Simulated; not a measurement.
# Br8Re2Bi2, r2SCAN: a self-consistent calculation at fixed positions

Program: an electronic-structure code (development build), plane waves with its own PAW datasets. The cell is a known structure type with other elements put in, at an estimated volume. It was generated, and needn't be a real material.

## Input

Lengths are in Å, energies in eV and positions fractional. Keys for the starting density, mixing and convergence are left out.

```yaml
crystal:
  lattice:
    - [5.066366, 0.0, 0.0]
    - [2.533183, -9.841076, 0.0]
    - [0.0, 0.0, -7.303274]
  atoms:
    - { symbol: Br, position: [0.188, 0.624, 0.515] }
    - { symbol: Br, position: [0.812, 0.376, 0.015] }
    - { symbol: Br, position: [0.812, 0.376, 0.485] }
    - { symbol: Br, position: [0.188, 0.624, 0.985] }
    - { symbol: Re, position: [0.0839, 0.8322, 0.75] }
    - { symbol: Re, position: [0.9161, 0.1678, 0.25] }
    - { symbol: Bi, position: [0.312, 0.376, 0.75] }
    - { symbol: Bi, position: [0.688, 0.624, 0.25] }
    - { symbol: Br, position: [0.591, 0.818, 0.75] }
    - { symbol: Br, position: [0.409, 0.182, 0.25] }
    - { symbol: Br, position: [0.0, 0.0, 0.0] }
    - { symbol: Br, position: [0.0, 0.0, 0.5] }
kpoints:
  mp_grid: { grid: [4, 2, 3], shift: [0.5, 0.5, 0.5] }
magnetization:
  spin_polarized: false
scf:
  occupations: { method: fermi_dirac }
  lower_state_search: "off"
hamiltonian:
  pseudopotentials: { kind: paw }
  xc: r2scan
basis:
  ecutwfc: 500
```

## Result

- Free energy: -68923.9335 eV per cell, -5743.6611 eV per atom (its zero depends on the PAW datasets)
- Energy extrapolated to zero smearing: -68923.7271 eV per cell
- Valence electrons: 116
- k-points at the start of the run: 8
- Spin: not polarised

Electrons near each atom are the smooth valence density's integral over a sphere (radii in Å: Br 1.40, Re 1.40, Bi 1.40). The spheres may overlap, only waves up to 11 Å⁻¹ are summed, and the values aren't ionic charges.

| Atom | Electrons |
|---|---|
| Br 1 | 6.08 |
| Br 2 | 6.08 |
| Br 3 | 6.08 |
| Br 4 | 6.08 |
| Re 5 | 13.52 |
| Re 6 | 13.52 |
| Bi 7 | 12.59 |
| Bi 8 | 12.59 |
| Br 9 | 6.21 |
| Br 10 | 6.21 |
| Br 11 | 6.28 |
| Br 12 | 6.28 |

Long-wave Fourier components of the smooth valence density, as its integral over the cell times exp(-iG·r), in electrons:

| h k l | d, Å | Re | Im |
|---|---|---|---|
| 0 1 0 | 9.841 | -5.84 | 0.00 |
| 0 1 1 | 5.865 | -16.2 | 0.00 |
| 0 1 -1 | 5.865 | 16.2 | 0.00 |
| 0 2 0 | 4.920 | -7.97 | 0.00 |
| 1 0 0 | 4.906 | 20.7 | 0.00 |
| 1 1 0 | 4.906 | 20.7 | 0.00 |
| 0 2 1 | 4.081 | -43.2 | 0.00 |
| 0 2 -1 | 4.081 | 43.2 | 0.00 |
| 1 0 1 | 4.073 | 26.1 | 0.00 |
| 1 0 -1 | 4.073 | -26.1 | 0.00 |
| 1 1 1 | 4.073 | -26.1 | 0.00 |
| 1 1 -1 | 4.073 | 26.1 | 0.00 |
| 1 2 0 | 4.010 | 12.3 | 0.00 |
| 1 -1 0 | 4.010 | 12.3 | 0.00 |

This state isn't known to be the ground state.
